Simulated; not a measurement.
# N2H8Rb4, PBE: a self-consistent calculation at fixed positions

Program: an electronic-structure code (development build), plane waves with its own PAW datasets. The cell is a known structure type with other elements put in, at an estimated volume. It was generated, and needn't be a real material.

## Input

Lengths are in Å, energies in eV and positions fractional. Keys for the starting density, mixing and convergence are left out.

```yaml
crystal:
  lattice:
    - [5.728904, 0.0, 0.0]
    - [0.0, 5.728904, 0.0]
    - [0.0, 0.0, 8.297777]
  atoms:
    - { symbol: "N", position: [0.0, 0.0, 0.0] }
    - { symbol: "N", position: [0.5, 0.5, 0.5] }
    - { symbol: H, position: [0.201, 0.201, 0.0] }
    - { symbol: H, position: [0.299, 0.701, 0.5] }
    - { symbol: H, position: [0.799, 0.799, 0.0] }
    - { symbol: H, position: [0.701, 0.299, 0.5] }
    - { symbol: H, position: [0.0, 0.0, 0.195] }
    - { symbol: H, position: [0.5, 0.5, 0.695] }
    - { symbol: H, position: [0.5, 0.5, 0.305] }
    - { symbol: H, position: [0.0, 0.0, 0.805] }
    - { symbol: Rb, position: [0.0, 0.5, 0.25] }
    - { symbol: Rb, position: [0.0, 0.5, 0.75] }
    - { symbol: Rb, position: [0.5, 0.0, 0.25] }
    - { symbol: Rb, position: [0.5, 0.0, 0.75] }
kpoints:
  mp_grid: { grid: [3, 3, 2], shift: [0.0, 0.0, 0.5] }
magnetization:
  spin_polarized: false
scf:
  occupations: { method: fermi_dirac, width: 0.0154 }
  lower_state_search: "off"
hamiltonian:
  pseudopotentials: { kind: paw }
  xc: pbe
basis:
  ecutwfc: 420
```

## Result

- Free energy: -13954.7769 eV per cell, -996.7698 eV per atom (its zero depends on the PAW datasets)
- Energy extrapolated to zero smearing: -13954.7652 eV per cell
- Valence electrons: 54
- k-points at the start of the run: 3
- Spin: not polarised

Electrons near each atom are the smooth valence density's integral over a sphere (radii in Å: N 1.02, H 0.66, Rb 1.40). The spheres may overlap, only waves up to 11 Å⁻¹ are summed, and the values aren't ionic charges.

| Atom | Electrons |
|---|---|
| N 1 | 4.38 |
| N 2 | 4.38 |
| H 3 | 0.55 |
| H 4 | 0.55 |
| H 5 | 0.55 |
| H 6 | 0.55 |
| H 7 | 0.55 |
| H 8 | 0.55 |
| H 9 | 0.55 |
| H 10 | 0.55 |
| Rb 11 | 7.46 |
| Rb 12 | 7.46 |
| Rb 13 | 7.46 |
| Rb 14 | 7.46 |

Long-wave Fourier components of the smooth valence density, as its integral over the cell times exp(-iG·r), in electrons:

| h k l | d, Å | Re | Im |
|---|---|---|---|
| 0 1 1 | 4.714 | 10.9 | 0.00 |
| 0 1 -1 | 4.714 | 10.9 | 0.00 |
| 1 0 1 | 4.714 | 10.9 | 0.00 |
| 1 0 -1 | 4.714 | 10.9 | 0.00 |
| 0 0 2 | 4.149 | -13.8 | 0.00 |
| 1 1 0 | 4.051 | -10.8 | 0.00 |
| 1 -1 0 | 4.051 | -10.8 | 0.00 |
| 1 1 1 | 3.640 | -2.73 | 0.00 |
| 1 1 -1 | 3.640 | -2.73 | 0.00 |
| 1 -1 1 | 3.640 | 2.73 | 0.00 |
| 1 -1 -1 | 3.640 | 2.73 | 0.00 |
| 1 1 2 | 2.898 | 20.6 | 0.00 |
| 1 1 -2 | 2.898 | 20.6 | 0.00 |
| 1 -1 2 | 2.898 | 20.6 | 0.00 |

This state isn't known to be the ground state.
